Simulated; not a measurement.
# Ba3As4Li4, a composed functional: a self-consistent calculation at fixed positions

Program: an electronic-structure code (development build), plane waves with its own PAW datasets. The cell matches entry 2008761 of the Crystallography Open Database, at 1.029 times its volume per atom.

## Input

Lengths are in Å, energies in eV and positions fractional. Keys for the starting density, mixing and convergence are left out.

```yaml
crystal:
  lattice:
    - [0.0, 7.241664, 0.0]
    - [4.748092, 0.0, 0.0]
    - [2.374046, 3.620832, -7.895821]
  atoms:
    - { symbol: Ba, position: [0.0, 0.0, 0.0] }
    - { symbol: Ba, position: [0.6315, 0.1315, 0.737] }
    - { symbol: Ba, position: [0.3685, 0.8685, 0.263] }
    - { symbol: As, position: [0.67334, 0.5, 0.0] }
    - { symbol: As, position: [0.32666, 0.5, 0.0] }
    - { symbol: As, position: [0.21219, 0.21219, 0.57562] }
    - { symbol: As, position: [0.78781, 0.78781, 0.42438] }
    - { symbol: Li, position: [0.6221, 0.3211, 0.3578] }
    - { symbol: Li, position: [0.0201, 0.3211, 0.3578] }
    - { symbol: Li, position: [0.3779, 0.6789, 0.6422] }
    - { symbol: Li, position: [0.9799, 0.6789, 0.6422] }
kpoints:
  mp_grid: { grid: [3, 4, 3], shift: [0.0, 0.0, 0.0] }
magnetization:
  spin_polarized: false
scf:
  occupations: { method: methfessel_paxton, width: 0.1433 }
  lower_state_search: "off"
hamiltonian:
  pseudopotentials: { kind: paw }
  xc: { exchange: r2scan, correlation: pbesol }
basis:
  ecutwfc: 500
```

## Result

- Free energy: -38239.9374 eV per cell, -3476.3579 eV per atom (its zero depends on the PAW datasets)
- Energy extrapolated to zero smearing: -38239.9374 eV per cell
- Valence electrons: 102
- k-points at the start of the run: 14
- Spin: not polarised

Electrons near each atom are the smooth valence density's integral over a sphere (radii in Å: Ba 1.40, As 1.40, Li 1.40). The spheres may overlap, only waves up to 11 Å⁻¹ are summed, and the values aren't ionic charges.

| Atom | Electrons |
|---|---|
| Ba 1 | 7.35 |
| Ba 2 | 7.37 |
| Ba 3 | 7.37 |
| As 4 | 14.14 |
| As 5 | 14.14 |
| As 6 | 14.10 |
| As 7 | 14.10 |
| Li 8 | 2.59 |
| Li 9 | 2.59 |
| Li 10 | 2.59 |
| Li 11 | 2.59 |

Long-wave Fourier components of the smooth valence density, as the integral over the cell of the density times exp(-iG·r), in electrons:

| h k l | d, Å | Re | Im |
|---|---|---|---|
| 0 0 1 | 7.896 | 3.11 | 0.00 |
| 1 0 0 | 6.582 | -7.58 | 0.00 |
| 1 0 1 | 6.582 | -7.58 | 0.00 |
| 0 1 0 | 4.547 | -8.97 | 0.00 |
| 0 1 1 | 4.547 | -8.97 | 0.00 |
| 1 0 2 | 4.258 | -15.9 | 0.00 |
| 1 0 -1 | 4.258 | -15.9 | 0.00 |
| 1 1 1 | 3.971 | 27.2 | 0.00 |
| 1 -1 0 | 3.971 | 27.2 | 0.00 |
| 0 0 2 | 3.948 | 30.6 | 0.00 |
| 2 0 1 | 3.621 | 16.8 | 0.00 |
| 1 1 0 | 3.547 | -2.93 | 0.00 |
| 1 1 2 | 3.547 | -2.93 | 0.00 |
| 1 -1 1 | 3.547 | -2.93 | 0.00 |

This state isn't known to be the ground state.
